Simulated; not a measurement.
# Cd2F8Sr2, r2SCAN: a self-consistent calculation at fixed positions

Program: an electronic-structure code (development build), plane waves with its own PAW datasets. The cell is a known structure type with other elements put in, then strained and with its atoms displaced. It was generated, and needn't be a real material.

## Input

Lengths are in Å, energies in eV and positions fractional. Keys for the starting density, mixing and convergence are left out.

```yaml
crystal:
  lattice:
    - [-0.065751, 5.529788, 0.006881]
    - [5.814234, -0.065751, 0.000573]
    - [2.873648, 2.724901, -5.949295]
  atoms:
    - { symbol: Cd, position: [0.017753, 0.001029, 0.983545] }
    - { symbol: Cd, position: [0.763513, 0.246564, 0.488634] }
    - { symbol: F, position: [0.253988, 0.362841, 0.828377] }
    - { symbol: F, position: [0.102436, 0.168287, 0.308072] }
    - { symbol: F, position: [0.931277, 0.821518, 0.818133] }
    - { symbol: F, position: [0.596996, 0.509365, 0.308938] }
    - { symbol: F, position: [0.516519, 0.906945, 0.670689] }
    - { symbol: F, position: [0.65212, 0.077911, 0.183254] }
    - { symbol: F, position: [0.850126, 0.423848, 0.693991] }
    - { symbol: F, position: [0.159868, 0.763673, 0.183821] }
    - { symbol: Sr, position: [0.481807, 0.475958, 0.010778] }
    - { symbol: Sr, position: [0.249444, 0.747641, 0.512794] }
kpoints:
  mp_grid: { grid: [4, 4, 3], shift: [0.0, 0.5, 0.0] }
magnetization:
  spin_polarized: false
scf:
  occupations: { method: methfessel_paxton, width: 0.2139 }
  lower_state_search: "off"
hamiltonian:
  pseudopotentials: { kind: paw }
  xc: r2scan
basis:
  ecutwfc: 500
```

## Result

- Free energy: -30140.1524 eV per cell, -2511.6794 eV per atom (its zero depends on the PAW datasets)
- Energy extrapolated to zero smearing: -30140.1524 eV per cell
- Valence electrons: 116
- k-points at the start of the run: 24
- Spin: not polarised

Electrons near each atom are the smooth valence density's integral over a sphere (radii in Å: Cd 1.40, F 0.96, Sr 1.40). The spheres may overlap, only waves up to 11 Å⁻¹ are summed, and the values aren't ionic charges.

| Atom | Electrons |
|---|---|
| Cd 1 | 18.93 |
| Cd 2 | 18.89 |
| F 3 | 6.77 |
| F 4 | 6.77 |
| F 5 | 6.76 |
| F 6 | 6.74 |
| F 7 | 6.77 |
| F 8 | 6.73 |
| F 9 | 6.73 |
| F 10 | 6.77 |
| Sr 11 | 8.03 |
| Sr 12 | 8.03 |

Long-wave Fourier components of the smooth valence density, as its integral over the cell times exp(-iG·r), in electrons:

| h k l | d, Å | Re | Im |
|---|---|---|---|
| 0 0 1 | 5.953 | 1.04 | 0.05 |
| 0 1 0 | 5.224 | 11.4 | -11.3 |
| 0 1 1 | 5.223 | 6.91 | 8.86 |
| 1 0 0 | 5.019 | 13.9 | 8.87 |
| 1 0 1 | 5.010 | 11.6 | -10.8 |
| 1 -1 0 | 4.053 | -0.29 | -0.74 |
| 1 1 1 | 3.961 | -0.95 | -1.28 |
| 1 -1 -1 | 3.353 | 41.1 | -4.34 |
| 1 -1 1 | 3.348 | 37.2 | -3.71 |
| 1 1 0 | 3.300 | 36.5 | -0.77 |
| 1 1 2 | 3.295 | 37.5 | 4.16 |
| 0 1 -1 | 3.278 | 15.2 | 12.8 |
| 0 1 2 | 3.277 | 18.0 | -13.6 |
| 1 0 -1 | 3.228 | 12.1 | -19.5 |

This state isn't known to be the ground state.
